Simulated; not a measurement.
# PrAl3, r2SCAN +U: a self-consistent calculation at fixed positions

Program: an electronic-structure code (development build), plane waves with its own PAW datasets. The cell is a known structure type with other elements put in, at an estimated volume. It was generated, and needn't be a real material.

## Input

Lengths are in Å, energies in eV and positions fractional. Keys for the starting density, mixing and convergence are left out.

```yaml
crystal:
  lattice:
    - [4.36193264, 0.0, 0.0]
    - [0.0, 4.36193264, 0.0]
    - [0.0, 0.0, 4.36193264]
  atoms:
    - { symbol: Pr, position: [0.0, 0.0, 0.0] }
    - { symbol: Al, position: [0.0, 0.5, 0.5] }
    - { symbol: Al, position: [0.5, 0.0, 0.5] }
    - { symbol: Al, position: [0.5, 0.5, 0.0] }
kpoints:
  mp_grid: { grid: [4, 4, 4], shift: [0.5, 0.5, 0.5] }
magnetization:
  spin_polarized: false
scf:
  occupations: { method: fermi_dirac }
hamiltonian:
  pseudopotentials: { kind: paw }
  xc: r2scan
  hubbard:
    projectors: all-electron-ortho-atomic
    sites: [{ species: Pr, l: f, u_eff: 5.13 }]
basis:
  ecutwfc: 500
```

## Result

- Free energy: -8569.1955 eV per cell, -2142.2989 eV per atom (its zero depends on the PAW datasets)
- Energy extrapolated to zero smearing: -8569.1710 eV per cell
- Valence electrons: 22
- k-points at the start of the run: 32 (the crystal's symmetry wasn't imposed)
- Spin: not polarised

Electrons near each atom are the smooth valence density's integral over a sphere (radii in Å: Pr 1.40, Al 1.40). The spheres may overlap, only waves up to 11 Å⁻¹ are summed, and the values aren't ionic charges.

| Atom | Electrons |
|---|---|
| Pr 1 | 10.57 |
| Al 2 | 1.96 |
| Al 3 | 1.96 |
| Al 4 | 1.97 |

Eigenvalues of the Hubbard occupation matrices (for one spin):

- Pr 1 4f: 0.00 0.01 0.01 0.01 0.01 0.01 0.97

Long-wave Fourier components of the smooth valence density, as its integral over the cell times exp(-iG·r), in electrons:

| h k l | d, Å | Re | Im |
|---|---|---|---|
| 0 0 1 | 4.362 | 7.09 | 0.00 |
| 0 1 0 | 4.362 | 7.09 | 0.00 |
| 1 0 0 | 4.362 | 7.09 | 0.00 |
| 0 1 1 | 3.084 | 5.17 | 0.00 |
| 0 1 -1 | 3.084 | 5.17 | 0.00 |
| 1 0 1 | 3.084 | 5.17 | 0.00 |
| 1 0 -1 | 3.084 | 5.17 | 0.00 |
| 1 1 0 | 3.084 | 5.15 | 0.00 |
| 1 -1 0 | 3.084 | 5.15 | 0.00 |
| 1 1 1 | 2.518 | 4.39 | 0.00 |
| 1 1 -1 | 2.518 | 4.39 | 0.00 |
| 1 -1 1 | 2.518 | 4.39 | 0.00 |
| 1 -1 -1 | 2.518 | 4.39 | 0.00 |
| 0 0 2 | 2.181 | 2.67 | 0.00 |

This state isn't known to be the ground state.
